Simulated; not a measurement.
# Tm2SO2, r2SCAN0: a self-consistent calculation at fixed positions

Program: an electronic-structure code (development build), plane waves with its own PAW datasets. The cell is strained, with displaced atoms. It was generated, and needn't be a real material.

## Input

Lengths are in Å, energies in eV and positions fractional. Keys for the starting density, mixing and convergence are left out.

```yaml
crystal:
  lattice:
    - [1.835042, 3.17245, 0.019337]
    - [-1.88108, 3.19903, -0.007559]
    - [0.046872, 0.01185, 6.549097]
  atoms:
    - { symbol: Tm, position: [0.291682, 0.311999, 0.308443], spin: 2.0 }
    - { symbol: Tm, position: [0.661202, 0.654633, 0.72049], spin: 2.0 }
    - { symbol: S, position: [0.953925, 0.068541, 0.002373] }
    - { symbol: O, position: [0.408647, 0.221547, 0.61438] }
    - { symbol: O, position: [0.643491, 0.674832, 0.365881] }
kpoints:
  mp_grid: { grid: [3, 3, 2], shift: [0, 0, 0] }
magnetization:
  spin_polarized: true
scf:
  occupations: { method: methfessel_paxton, width: 0.0117 }
hamiltonian:
  pseudopotentials: { kind: paw }
  xc: r2scan0
basis:
  ecutwfc: 500
```

## Result

The hybrid ran on the mesh above. Its free energy and density were then corrected to a 6×6×3 mesh, by adding the change that an r2SCAN run showed between the two meshes.

- Free energy: -27889.2972 eV per cell, -5577.8594 eV per atom (its zero depends on the PAW datasets)
- Valence electrons: 64
- k-points at the start of the run: 10
- Spin: collinear
- Total spin moment of the cell: about 4.0 μB

Electrons near each atom are the smooth valence density's integral over a sphere (radii in Å: Tm 1.40, S 1.32, O 0.95). The spheres may overlap, only waves up to 11 Å⁻¹ are summed, and the values aren't ionic charges. The spin moments are the program's own, from other spheres that don't overlap.

| Atom | Electrons | Spin moment, μB |
|---|---|---|
| Tm 1 | 21.09 | 1.97 |
| Tm 2 | 20.94 | 1.96 |
| S 3 | 5.50 | 0.00 |
| O 4 | 5.91 | 0.00 |
| O 5 | 5.87 | 0.00 |

Long-wave Fourier components of the smooth valence density, as its integral over the cell times exp(-iG·r), in electrons:

| h k l | d, Å | Re | Im |
|---|---|---|---|
| 0 0 1 | 6.549 | -14.1 | 0.40 |
| 0 0 2 | 3.274 | -24.1 | 5.00 |
| 0 1 0 | 3.230 | -14.0 | -3.41 |
| 1 0 0 | 3.190 | -16.9 | 0.14 |
| 1 1 0 | 3.186 | -21.7 | -6.29 |
| 0 1 -1 | 2.909 | 26.5 | 3.36 |
| 0 1 1 | 2.885 | -12.8 | 1.35 |
| 1 0 1 | 2.884 | -12.1 | -1.57 |
| 1 1 1 | 2.869 | 28.6 | 3.81 |
| 1 1 -1 | 2.860 | -5.53 | -5.50 |
| 1 0 -1 | 2.852 | 32.1 | 7.70 |
| 0 1 -2 | 2.312 | 6.97 | 0.54 |
| 1 0 2 | 2.301 | 17.7 | -0.12 |
| 1 1 2 | 2.288 | 10.0 | 1.70 |

This state isn't known to be the ground state. A hybrid can settle in a wrong state on a partly filled d or f shell, so these values are doubtful.
